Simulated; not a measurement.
# Au5Ba, a composed functional: a self-consistent calculation at fixed positions

Program: an electronic-structure code (development build), plane waves with its own PAW datasets. The cell matches entry 1510547 of the Crystallography Open Database, at 0.989 times its volume per atom.

## Input

Lengths are in Å, energies in eV and positions fractional. Keys for the starting density, mixing and convergence are left out.

```yaml
crystal:
  lattice:
    - [5.66848305, 0.0, 0.0]
    - [-2.83424153, 4.9090458, 0.0]
    - [0.0, 0.0, 4.52482426]
  atoms:
    - { symbol: Au, position: [0.3333, 0.6667, 0.0] }
    - { symbol: Au, position: [0.6666, 0.3333, 0.0] }
    - { symbol: Ba, position: [0.0, 0.0, 0.0] }
    - { symbol: Au, position: [0.5, 0.0, 0.5] }
    - { symbol: Au, position: [0.5, 0.5, 0.5] }
    - { symbol: Au, position: [0.0, 0.5, 0.5] }
kpoints:
  mp_grid: { grid: [4, 4, 4], shift: [0.0, 0.0, 0.5] }
magnetization:
  spin_polarized: false
scf:
  occupations: { method: fermi_dirac }
  lower_state_search: "off"
hamiltonian:
  pseudopotentials: { kind: paw }
  xc: { exchange: pbe, correlation: pbe }
basis:
  ecutwfc: 420
```

## Result

- Free energy: -71698.5314 eV per cell, -11949.7552 eV per atom (its zero depends on the PAW datasets)
- Energy extrapolated to zero smearing: -71698.4715 eV per cell
- Valence electrons: 105
- k-points at the start of the run: 14
- Spin: not polarised

Electrons near each atom are the smooth valence density's integral over a sphere (radii in Å: Au 1.40, Ba 1.40). The spheres may overlap, only waves up to 11 Å⁻¹ are summed, and the values aren't ionic charges.

| Atom | Electrons |
|---|---|
| Au 1 | 17.93 |
| Au 2 | 17.93 |
| Ba 3 | 7.40 |
| Au 4 | 17.91 |
| Au 5 | 17.91 |
| Au 6 | 17.91 |

Long-wave Fourier components of the smooth valence density, as its integral over the cell times exp(-iG·r), in electrons:

| h k l | d, Å | Re | Im |
|---|---|---|---|
| 1 0 0 | 4.909 | -25.0 | 0.00 |
| 1 -1 0 | 4.909 | -25.0 | 0.00 |
| 0 1 0 | 4.909 | -25.0 | 0.00 |
| 0 0 1 | 4.525 | -9.15 | 0.00 |
| 1 0 1 | 3.327 | 4.06 | 0.00 |
| 1 0 -1 | 3.327 | 4.06 | 0.00 |
| 1 -1 1 | 3.327 | 4.06 | 0.00 |
| 1 -1 -1 | 3.327 | 4.06 | 0.00 |
| 0 1 1 | 3.327 | 4.07 | 0.00 |
| 0 1 -1 | 3.327 | 4.07 | 0.00 |
| 2 -1 0 | 2.834 | 14.0 | 0.01 |
| 1 1 0 | 2.834 | 14.0 | 0.01 |
| 1 -2 0 | 2.834 | 14.0 | 0.01 |
| 2 0 0 | 2.454 | 21.1 | -0.01 |

This state isn't known to be the ground state.
